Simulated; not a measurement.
# I4Te4, r2SCAN with spin-orbit coupling: a self-consistent calculation at fixed positions

Program: an electronic-structure code (development build), plane waves with its own PAW datasets. The cell is strained, with displaced atoms. It was generated, and needn't be a real material.

## Input

Lengths are in Å, energies in eV and positions fractional. Keys for the starting density, mixing and convergence are left out.

```yaml
crystal:
  lattice:
    - [0.038473, 4.260347, 0.112335]
    - [7.96022, -2.059414, -0.319752]
    - [0.042707, 1.87384, -9.599579]
  atoms:
    - { symbol: I, position: [0.68387, 0.123184, 0.818706] }
    - { symbol: I, position: [0.297676, 0.8863, 0.177899] }
    - { symbol: Te, position: [0.923736, 0.682662, 0.853515] }
    - { symbol: Te, position: [0.07631, 0.324858, 0.154232] }
    - { symbol: I, position: [0.099366, 0.76197, 0.556155] }
    - { symbol: I, position: [0.916155, 0.221614, 0.464969] }
    - { symbol: Te, position: [0.311672, 0.45032, 0.803847] }
    - { symbol: Te, position: [0.698942, 0.568178, 0.168372] }
kpoints:
  mp_grid: { grid: [5, 3, 2], shift: [0.0, 0.0, 0.5] }
magnetization:
  noncollinear: true
  spin_orbit: true
scf:
  occupations: { method: fermi_dirac }
hamiltonian:
  pseudopotentials: { kind: paw_fr }
  xc: r2scan
basis:
  ecutwfc: 500
```

## Result

- Free energy: -57998.0159 eV per cell, -7249.7520 eV per atom (its zero depends on the PAW datasets)
- Energy extrapolated to zero smearing: -57997.9958 eV per cell
- Valence electrons: 132
- k-points at the start of the run: 15
- Spin: spinor wavefunctions, with every site's spin moment under 0.01 μB

Electrons near each atom are the smooth valence density's integral over a sphere (radii in Å: I 1.40, Te 1.40). The spheres may overlap, only waves up to 11 Å⁻¹ are summed, and the values aren't ionic charges.

| Atom | Electrons |
|---|---|
| I 1 | 15.01 |
| I 2 | 15.02 |
| Te 3 | 13.94 |
| Te 4 | 13.91 |
| I 5 | 15.01 |
| I 6 | 14.96 |
| Te 7 | 13.92 |
| Te 8 | 13.93 |

Long-wave Fourier components of the smooth valence density, as its integral over the cell times exp(-iG·r), in electrons:

| h k l | d, Å | Re | Im |
|---|---|---|---|
| 0 0 1 | 9.639 | 12.7 | 2.84 |
| 0 1 0 | 7.978 | -12.6 | 1.38 |
| 0 1 1 | 6.258 | -12.9 | 0.85 |
| 0 1 -1 | 6.040 | -10.4 | 3.70 |
| 0 0 2 | 4.820 | -18.4 | -5.85 |
| 0 1 2 | 4.193 | 21.7 | 2.24 |
| 1 0 0 | 4.075 | 24.6 | -1.31 |
| 0 1 -2 | 4.061 | -5.12 | -1.99 |
| 1 -1 0 | 4.053 | -16.8 | -0.45 |
| 1 0 1 | 4.005 | -20.9 | 0.91 |
| 0 2 0 | 3.989 | -19.1 | -3.82 |
| 1 -1 1 | 3.955 | 6.47 | -5.66 |
| 0 2 1 | 3.734 | 41.6 | -0.53 |
| 0 2 -1 | 3.640 | 0.64 | 1.87 |

This state isn't known to be the ground state.
